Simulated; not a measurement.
# AlPSe4, a composed functional: a self-consistent calculation at fixed positions

Program: an electronic-structure code (development build), plane waves with its own PAW datasets. The cell is a known structure type with other elements put in, then strained and with its atoms displaced. It was generated, and needn't be a real material.

## Input

Lengths are in Å, energies in eV and positions fractional. Keys for the starting density, mixing and convergence are left out.

```yaml
crystal:
  lattice:
    - [5.00857, 0.018414, -0.012005]
    - [0.012023, 3.243419, 0.01549]
    - [0.226321, 0.025799, 5.23735]
  atoms:
    - { symbol: Al, position: [0.009581, 0.062667, 0.009146] }
    - { symbol: P, position: [0.503977, 0.490436, 0.494788] }
    - { symbol: Se, position: [0.67313, 0.004752, 0.340289] }
    - { symbol: Se, position: [0.323442, 0.977641, 0.713053] }
    - { symbol: Se, position: [0.801039, 0.435317, 0.83686] }
    - { symbol: Se, position: [0.215765, 0.459352, 0.172133] }
kpoints:
  mp_grid: { grid: [4, 6, 4], shift: [0.5, 0.0, 0.0] }
magnetization:
  spin_polarized: false
scf:
  occupations: { method: fermi_dirac, width: 0.0942 }
  lower_state_search: "off"
hamiltonian:
  pseudopotentials: { kind: paw }
  xc: { exchange: r2scan, correlation: pbe }
total_charge: 1
basis:
  ecutwfc: 500
```

## Result

- Free energy: -23213.9592 eV per cell, -3868.9932 eV per atom (its zero depends on the PAW datasets)
- Energy extrapolated to zero smearing: -23213.9363 eV per cell
- Valence electrons: 71
- k-points at the start of the run: 48
- Spin: not polarised

Electrons near each atom are the smooth valence density's integral over a sphere (radii in Å: Al 1.40, P 1.39, Se 1.40). The spheres may overlap, only waves up to 11 Å⁻¹ are summed, and the values aren't ionic charges.

| Atom | Electrons |
|---|---|
| Al 1 | 4.67 |
| P 2 | 6.39 |
| Se 3 | 16.00 |
| Se 4 | 15.72 |
| Se 5 | 15.60 |
| Se 6 | 15.66 |

Long-wave Fourier components of the smooth valence density, as its integral over the cell times exp(-iG·r), in electrons:

| h k l | d, Å | Re | Im |
|---|---|---|---|
| 0 0 1 | 5.238 | 1.45 | 1.22 |
| 1 0 0 | 5.004 | -6.78 | -0.53 |
| 1 0 1 | 3.694 | 10.1 | -2.46 |
| 1 0 -1 | 3.547 | 11.3 | -3.42 |
| 0 1 0 | 3.243 | -0.10 | -6.61 |
| 0 1 1 | 2.769 | -16.3 | -1.66 |
| 0 1 -1 | 2.746 | -15.2 | -5.62 |
| 1 1 0 | 2.730 | -9.82 | -1.79 |
| 1 -1 0 | 2.713 | -15.5 | 3.14 |
| 0 0 2 | 2.619 | -21.5 | 5.17 |
| 2 0 0 | 2.502 | -26.3 | 1.38 |
| 1 1 1 | 2.452 | 31.7 | 1.37 |
| 1 -1 1 | 2.423 | 28.3 | -8.56 |
| 1 -1 -1 | 2.395 | -28.5 | 5.25 |

This state isn't known to be the ground state.
